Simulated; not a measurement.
# BaMoGa2O8, PBE with spin-orbit coupling: a self-consistent calculation at fixed positions

Program: an electronic-structure code (development build), plane waves with its own PAW datasets. The cell is a known structure type with other elements put in, at an estimated volume. It was generated, and needn't be a real material.

## Input

Lengths are in Å, energies in eV and positions fractional. Keys for the starting density, mixing and convergence are left out.

```yaml
crystal:
  lattice:
    - [4.083529, 2.623733, 0.0]
    - [4.083529, -2.623733, 0.0]
    - [0.647556, 0.0, -7.747156]
  atoms:
    - { symbol: Ba, position: [0.0, 0.0, 0.0] }
    - { symbol: Mo, position: [0.0, 0.0, 0.5] }
    - { symbol: Ga, position: [0.6294, 0.6294, 0.7101] }
    - { symbol: Ga, position: [0.3706, 0.3706, 0.2899] }
    - { symbol: O, position: [0.2852, 0.7632, 0.6877] }
    - { symbol: O, position: [0.2368, 0.7148, 0.3123] }
    - { symbol: O, position: [0.7148, 0.2368, 0.3123] }
    - { symbol: O, position: [0.7632, 0.2852, 0.6877] }
    - { symbol: O, position: [0.7652, 0.7652, 0.5608] }
    - { symbol: O, position: [0.2348, 0.2348, 0.4392] }
    - { symbol: O, position: [0.6862, 0.6862, 0.8878] }
    - { symbol: O, position: [0.3138, 0.3138, 0.1122] }
kpoints:
  mp_grid: { grid: [4, 4, 3], shift: [0.5, 0.5, 0.5] }
magnetization:
  noncollinear: true
  spin_orbit: true
scf:
  occupations: { method: fermi_dirac }
hamiltonian:
  pseudopotentials: { kind: paw_fr }
  xc: pbe
basis:
  ecutwfc: 420
```

## Result

- Free energy: -23002.0829 eV per cell, -1916.8402 eV per atom (its zero depends on the PAW datasets)
- Energy extrapolated to zero smearing: -23001.9004 eV per cell
- Valence electrons: 98
- k-points at the start of the run: 16
- Spin: spinor wavefunctions, with every site's spin moment under 0.01 μB

Electrons near each atom are the smooth valence density's integral over a sphere (radii in Å: Ba 1.40, Mo 1.40, Ga 1.40, O 0.95). The spheres may overlap, only waves up to 11 Å⁻¹ are summed, and the values aren't ionic charges.

| Atom | Electrons |
|---|---|
| Ba 1 | 7.32 |
| Mo 2 | 13.05 |
| Ga 3 | 18.11 |
| Ga 4 | 18.11 |
| O 5 | 5.92 |
| O 6 | 5.92 |
| O 7 | 5.92 |
| O 8 | 5.92 |
| O 9 | 5.92 |
| O 10 | 5.92 |
| O 11 | 5.86 |
| O 12 | 5.86 |

Long-wave Fourier components of the smooth valence density, as its integral over the cell times exp(-iG·r), in electrons:

| h k l | d, Å | Re | Im |
|---|---|---|---|
| 0 0 1 | 7.747 | -20.9 | 0.00 |
| 0 1 0 | 4.410 | -3.34 | 0.00 |
| 1 0 0 | 4.410 | -3.34 | 0.00 |
| 1 1 0 | 4.069 | 16.0 | 0.00 |
| 1 0 1 | 3.909 | -28.5 | 0.00 |
| 0 1 1 | 3.909 | -28.5 | 0.00 |
| 0 0 2 | 3.874 | -8.86 | 0.00 |
| 1 0 -1 | 3.760 | 19.8 | 0.00 |
| 0 1 -1 | 3.760 | 19.8 | 0.00 |
| 1 1 1 | 3.733 | 21.2 | 0.00 |
| 1 1 -1 | 3.485 | -35.1 | 0.00 |
| 0 1 2 | 2.978 | 26.7 | 0.00 |
| 1 0 2 | 2.978 | 26.7 | 0.00 |
| 1 1 2 | 2.930 | -12.7 | 0.00 |

A later search on this cell and these settings reached a state 4.3 meV per atom lower, so the state above isn't the ground state.
